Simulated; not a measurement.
# SbSc, HSE06 with spin-orbit coupling: a self-consistent calculation at fixed positions

Program: an electronic-structure code (development build), plane waves with its own PAW datasets. The cell is strained, with displaced atoms. It was generated, and needn't be a real material.

## Input

Lengths are in Å, energies in eV and positions fractional. Keys for the starting density, mixing and convergence are left out.

```yaml
crystal:
  lattice:
    - [-0.005352, 2.985067, 2.995348]
    - [3.018039, -0.002411, 2.992407]
    - [3.027616, 2.991703, -0.011988]
  atoms:
    - { symbol: Sb, position: [0.573316, 0.419054, 0.454963] }
    - { symbol: Sc, position: [0.991008, 0.928041, 0.04178] }
kpoints:
  mp_grid: { grid: [3, 3, 3], shift: [0, 0, 0] }
magnetization:
  noncollinear: true
  spin_orbit: true
scf:
  occupations: { method: fermi_dirac }
hamiltonian:
  pseudopotentials: { kind: paw_fr }
  xc: hse06
basis:
  ecutwfc: 420
```

## Result

The hybrid ran on the mesh above. Its free energy and density were then corrected to a 5×5×5 mesh, by adding the change that a PBE run showed between the two meshes.

- Free energy: -8624.4156 eV per cell, -4312.2078 eV per atom (its zero depends on the PAW datasets)
- Valence electrons: 26
- k-points at the start of the run: 14
- Spin: spinor wavefunctions, with every site's spin moment under 0.01 μB

Electrons near each atom are the smooth valence density's integral over a sphere (radii in Å: Sb 1.40, Sc 1.40). The spheres may overlap, only waves up to 11 Å⁻¹ are summed, and the values aren't ionic charges.

| Atom | Electrons |
|---|---|
| Sb 1 | 13.33 |
| Sc 2 | 9.35 |

Long-wave Fourier components of the smooth valence density, as the integral over the cell of the density times exp(-iG·r), in electrons:

| h k l | d, Å | Re | Im |
|---|---|---|---|
| 0 0 1 | 3.481 | -2.91 | -4.67 |
| 1 0 0 | 3.470 | -2.02 | 4.90 |
| 0 1 0 | 3.466 | -2.50 | -1.85 |
| 1 1 1 | 3.462 | -2.73 | -1.57 |
| 0 1 1 | 3.026 | 12.4 | 7.55 |
| 1 1 0 | 3.000 | 14.3 | 3.44 |
| 1 0 1 | 2.990 | 14.8 | -2.83 |
| 1 0 -1 | 2.135 | 8.84 | -2.86 |
| 1 1 2 | 2.128 | 9.51 | 3.52 |
| 1 -1 0 | 2.125 | 7.59 | -6.83 |
| 1 2 1 | 2.125 | 7.51 | 7.44 |
| 0 1 -1 | 2.121 | 9.38 | 4.27 |
| 2 1 1 | 2.114 | 10.3 | 0.51 |
| 0 1 2 | 1.825 | 1.13 | -4.79 |

This state isn't known to be the ground state.
